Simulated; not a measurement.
# COGeH6, HSE06: a self-consistent calculation at fixed positions

Program: an electronic-structure code (development build), plane waves with its own PAW datasets. The system is an isolated atom, molecule or cluster in a periodic box.

## Input

Lengths are in Å, energies in eV and positions fractional. Keys for the starting density, mixing and convergence are left out.

```yaml
crystal:
  lattice:
    - [13.740044, 0.0, 0.0]
    - [0.0, 15.024477, 0.0]
    - [0.0, 0.0, 15.404461]
  atoms:
    - { symbol: C, position: [0.514763629, 0.572882151, 0.423472369] }
    - { symbol: O, position: [0.581947795, 0.522430687, 0.473477211] }
    - { symbol: Ge, position: [0.506942378, 0.455821942, 0.552618086] }
    - { symbol: H, position: [0.46331486, 0.529960376, 0.386936994] }
    - { symbol: H, position: [0.47310762, 0.617686806, 0.460411916] }
    - { symbol: H, position: [0.557329622, 0.610417625, 0.372882617] }
    - { symbol: H, position: [0.418052205, 0.4193931, 0.510124701] }
    - { symbol: H, position: [0.572429592, 0.382313194, 0.587704608] }
    - { symbol: H, position: [0.475863758, 0.517036407, 0.627117383] }
kpoints:
  mp_grid: { grid: [1, 1, 1], shift: [0, 0, 0] }
magnetization:
  spin_polarized: false
scf:
  occupations: { method: fermi_dirac }
hamiltonian:
  pseudopotentials: { kind: paw }
  xc: hse06
basis:
  ecutwfc: 420
```

## Result

- Free energy: -5208.6412 eV per cell, -578.7379 eV per atom (its zero depends on the PAW datasets)
- Valence electrons: 30
- k-points at the start of the run: 1
- Spin: not polarised

Electrons near each atom are the smooth valence density's integral over a sphere (radii in Å: C 1.06, O 0.95, Ge 1.40, H 0.66). The spheres may overlap, only waves up to 11 Å⁻¹ are summed, and the values aren't ionic charges.

| Atom | Electrons |
|---|---|
| C 1 | 4.76 |
| O 2 | 5.83 |
| Ge 3 | 13.66 |
| H 4 | 0.87 |
| H 5 | 0.94 |
| H 6 | 0.84 |
| H 7 | 0.72 |
| H 8 | 0.70 |
| H 9 | 0.70 |

Long-wave Fourier components of the smooth valence density, as its integral over the cell times exp(-iG·r), in electrons:

| h k l | d, Å | Re | Im |
|---|---|---|---|
| 0 0 1 | 15.405 | -27.2 | 1.33 |
| 0 1 0 | 15.024 | -27.6 | -0.73 |
| 1 0 0 | 13.740 | -28.2 | 3.76 |
| 0 1 1 | 10.756 | 28.2 | -0.51 |
| 0 1 -1 | 10.756 | 22.0 | 2.33 |
| 1 0 1 | 10.254 | 26.0 | -4.97 |
| 1 0 -1 | 10.254 | 25.1 | -2.09 |
| 1 1 0 | 10.139 | 25.5 | -2.76 |
| 1 -1 0 | 10.139 | 26.3 | -4.29 |
| 1 1 1 | 8.469 | -26.5 | 4.37 |
| 1 1 -1 | 8.469 | -19.8 | 0.46 |
| 1 -1 1 | 8.469 | -21.4 | 5.38 |
| 1 -1 -1 | 8.469 | -26.4 | 3.18 |
| 0 0 2 | 7.702 | 20.1 | -2.64 |

This state isn't known to be the ground state.
